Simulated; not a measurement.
# SmNi5, r2SCAN: a self-consistent calculation at fixed positions

Program: an electronic-structure code (development build), plane waves with its own PAW datasets. The cell is a known structure type with other elements put in, then strained and with its atoms displaced. It was generated, and needn't be a real material.

## Input

Lengths are in Å, energies in eV and positions fractional. Keys for the starting density, mixing and convergence are left out.

```yaml
crystal:
  lattice:
    - [4.908956, -0.00727, -0.000151]
    - [-2.460774, 4.20023, -0.017025]
    - [-0.000123, -0.01609, 3.986624]
  atoms:
    - { symbol: Sm, position: [0.033449, 0.005916, 0.949553] }
    - { symbol: Ni, position: [0.361652, 0.630317, 0.050364] }
    - { symbol: Ni, position: [0.671586, 0.327298, 0.923664] }
    - { symbol: Ni, position: [0.45036, 0.012104, 0.4981] }
    - { symbol: Ni, position: [0.524348, 0.549379, 0.517709] }
    - { symbol: Ni, position: [0.962723, 0.506524, 0.507887] }
kpoints:
  mp_grid: { grid: [4, 4, 5], shift: [0.0, 0.0, 0.0] }
magnetization:
  spin_polarized: false
scf:
  occupations: { method: fermi_dirac }
  lower_state_search: standard
hamiltonian:
  pseudopotentials: { kind: paw }
  xc: r2scan
basis:
  ecutwfc: 500
```

## Result

- Free energy: -37479.2704 eV per cell, -6246.5451 eV per atom (its zero depends on the PAW datasets)
- Energy extrapolated to zero smearing: -37479.0461 eV per cell
- Valence electrons: 106
- k-points at the start of the run: 42
- Spin: not polarised

Electrons near each atom are the smooth valence density's integral over a sphere (radii in Å: Sm 1.40, Ni 1.38). The spheres may overlap, only waves up to 11 Å⁻¹ are summed, and the values aren't ionic charges.

| Atom | Electrons |
|---|---|
| Sm 1 | 13.82 |
| Ni 2 | 17.95 |
| Ni 3 | 18.21 |
| Ni 4 | 17.99 |
| Ni 5 | 18.12 |
| Ni 6 | 18.08 |

Long-wave Fourier components of the smooth valence density, as its integral over the cell times exp(-iG·r), in electrons:

| h k l | d, Å | Re | Im |
|---|---|---|---|
| 1 -1 0 | 4.243 | -13.3 | -7.12 |
| 1 0 0 | 4.232 | -21.3 | 0.63 |
| 0 1 0 | 4.197 | -21.3 | 1.40 |
| 0 0 1 | 3.986 | -7.22 | 7.99 |
| 1 -1 1 | 2.911 | 21.6 | 8.67 |
| 1 0 -1 | 2.908 | 15.4 | -3.60 |
| 0 1 -1 | 2.902 | -1.79 | -5.44 |
| 1 -1 -1 | 2.900 | 2.19 | 7.50 |
| 1 0 1 | 2.896 | -1.75 | -0.32 |
| 0 1 1 | 2.879 | 14.4 | -4.77 |
| 2 -1 0 | 2.454 | 15.1 | -8.67 |
| 1 -2 0 | 2.434 | 18.3 | -16.5 |
| 1 1 0 | 2.428 | 17.8 | -11.5 |
| 2 -2 0 | 2.121 | 18.0 | 22.6 |

This state isn't known to be the ground state.
